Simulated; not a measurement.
# CoNiGa4Nd2, a composed functional: a self-consistent calculation at fixed positions

Program: an electronic-structure code (development build), plane waves with its own PAW datasets. The cell is a crystal's, with a point defect. It was generated, and needn't be a real material.

## Input

Lengths are in Å, energies in eV and positions fractional. Keys for the starting density, mixing and convergence are left out.

```yaml
crystal:
  lattice:
    - [4.152666, 0.071029, -0.001307]
    - [1.927532, -8.591772, 0.111994]
    - [0.001289, 0.053015, -4.039988]
  atoms:
    - { symbol: Co, position: [0.386106, 0.172001, 0.505389] }
    - { symbol: Ni, position: [0.581896, 0.834723, 0.529081] }
    - { symbol: Ga, position: [0.016998, 0.001736, 0.482848] }
    - { symbol: Nd, position: [0.151943, 0.712602, 0.011793] }
    - { symbol: Nd, position: [0.894338, 0.252168, 0.023402] }
    - { symbol: Ga, position: [0.276535, 0.420801, 0.502279] }
    - { symbol: Ga, position: [0.724089, 0.57668, 0.535181] }
    - { symbol: Ga, position: [0.507276, 0.993341, 0.987706] }
kpoints:
  mp_grid: { grid: [5, 2, 5], shift: [0.5, 0.5, 0.5] }
magnetization:
  spin_polarized: false
scf:
  occupations: { method: fermi_dirac }
  lower_state_search: standard
hamiltonian:
  pseudopotentials: { kind: paw }
  xc: { exchange: r2scan, correlation: pbe }
basis:
  ecutwfc: 500
```

## Result

- Free energy: -40820.4933 eV per cell, -5102.5617 eV per atom (its zero depends on the PAW datasets)
- Energy extrapolated to zero smearing: -40820.1145 eV per cell
- Valence electrons: 115
- k-points at the start of the run: 25
- Spin: not polarised

Electrons near each atom are the smooth valence density's integral over a sphere (radii in Å: Co 1.39, Ni 1.38, Ga 1.40, Nd 1.40). The spheres may overlap, only waves up to 11 Å⁻¹ are summed, and the values aren't ionic charges.

| Atom | Electrons |
|---|---|
| Co 1 | 16.98 |
| Ni 2 | 17.92 |
| Ga 3 | 12.29 |
| Nd 4 | 11.57 |
| Nd 5 | 11.56 |
| Ga 6 | 12.43 |
| Ga 7 | 12.36 |
| Ga 8 | 12.30 |

Long-wave Fourier components of the smooth valence density, as its integral over the cell times exp(-iG·r), in electrons:

| h k l | d, Å | Re | Im |
|---|---|---|---|
| 0 1 0 | 8.621 | 16.3 | 0.38 |
| 0 2 0 | 4.311 | -0.17 | -1.62 |
| 1 0 0 | 4.067 | -15.5 | -4.28 |
| 0 0 1 | 4.039 | -32.5 | 3.46 |
| 1 1 0 | 4.004 | -22.3 | -4.22 |
| 0 1 -1 | 3.695 | 5.28 | 0.92 |
| 0 1 1 | 3.621 | -1.85 | -0.40 |
| 1 -1 0 | 3.421 | 3.01 | 4.25 |
| 1 2 0 | 3.312 | -0.14 | -3.44 |
| 0 2 -1 | 2.987 | -7.99 | -4.22 |
| 0 2 1 | 2.910 | -8.74 | -2.45 |
| 1 0 1 | 2.875 | 11.5 | -3.42 |
| 0 3 0 | 2.874 | -5.68 | 3.90 |
| 1 0 -1 | 2.857 | 16.8 | 7.37 |

This state isn't known to be the ground state.
